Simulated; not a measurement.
# O8Sb2Tb2, BLYP: a self-consistent calculation at fixed positions

Program: an electronic-structure code (development build), plane waves with its own PAW datasets. The cell is a known structure type with other elements put in, then strained and with its atoms displaced. It was generated, and needn't be a real material.

## Input

Lengths are in Å, energies in eV and positions fractional. Keys for the starting density, mixing and convergence are left out.

```yaml
crystal:
  lattice:
    - [-3.6551, 3.68838, 3.239838]
    - [3.815332, -3.649356, 3.375757]
    - [3.43209, 3.426346, -3.196077]
  atoms:
    - { symbol: O, position: [0.541253, 0.36807, 0.20967] }
    - { symbol: O, position: [0.095995, 0.397575, 0.321789] }
    - { symbol: O, position: [0.13675, 0.334539, 0.809775] }
    - { symbol: O, position: [0.069025, 0.75043, 0.686075] }
    - { symbol: O, position: [0.223116, 0.930507, 0.311614] }
    - { symbol: O, position: [0.70133, 0.520914, 0.826039] }
    - { symbol: O, position: [0.596358, 0.922146, 0.669698] }
    - { symbol: O, position: [0.692039, 0.854467, 0.187296] }
    - { symbol: Sb, position: [0.508911, 0.51922, 0.986209] }
    - { symbol: Sb, position: [0.237398, 0.754514, 0.482412] }
    - { symbol: Tb, position: [0.980231, 0.976597, 0.967378] }
    - { symbol: Tb, position: [0.752804, 0.265752, 0.497236] }
kpoints:
  mp_grid: { grid: [4, 4, 4], shift: [0.0, 0.5, 0.5] }
magnetization:
  spin_polarized: false
scf:
  occupations: { method: fermi_dirac, width: 0.0158 }
  lower_state_search: "off"
hamiltonian:
  pseudopotentials: { kind: paw }
  xc: blyp
basis:
  ecutwfc: 420
```

## Result

- Free energy: -37479.0491 eV per cell, -3123.2541 eV per atom (its zero depends on the PAW datasets)
- Energy extrapolated to zero smearing: -37479.0491 eV per cell
- Valence electrons: 116
- k-points at the start of the run: 32
- Spin: not polarised

Electrons near each atom are the smooth valence density's integral over a sphere (radii in Å: O 0.95, Sb 1.40, Tb 1.40). The spheres may overlap, only waves up to 11 Å⁻¹ are summed, and the values aren't ionic charges.

| Atom | Electrons |
|---|---|
| O 1 | 5.80 |
| O 2 | 5.77 |
| O 3 | 5.79 |
| O 4 | 5.87 |
| O 5 | 5.93 |
| O 6 | 5.95 |
| O 7 | 5.86 |
| O 8 | 5.91 |
| Sb 9 | 15.38 |
| Sb 10 | 15.29 |
| Tb 11 | 16.80 |
| Tb 12 | 16.75 |

Long-wave Fourier components of the smooth valence density, as its integral over the cell times exp(-iG·r), in electrons:

| h k l | d, Å | Re | Im |
|---|---|---|---|
| 1 -1 0 | 5.234 | 1.64 | -2.21 |
| 0 1 0 | 5.003 | -0.89 | 3.55 |
| 0 0 1 | 4.916 | -1.56 | 1.89 |
| 1 0 0 | 4.874 | 5.23 | 6.02 |
| 0 1 -1 | 4.805 | 2.74 | 4.74 |
| 1 0 -1 | 4.762 | 2.90 | -1.62 |
| 1 -1 -1 | 3.615 | 52.4 | -0.21 |
| 1 -1 1 | 3.552 | 50.3 | 4.16 |
| 1 1 -1 | 3.304 | -0.22 | 2.77 |
| 1 -2 0 | 3.004 | -5.65 | 0.04 |
| 1 -2 1 | 2.942 | -5.09 | -7.84 |
| 2 -1 0 | 2.920 | -3.35 | 5.49 |
| 2 -1 -1 | 2.912 | -4.86 | -4.25 |
| 0 1 1 | 2.895 | -4.20 | 1.29 |

A later search on this cell and these settings reached a state 1.8 meV per atom lower, so the state above isn't the ground state.
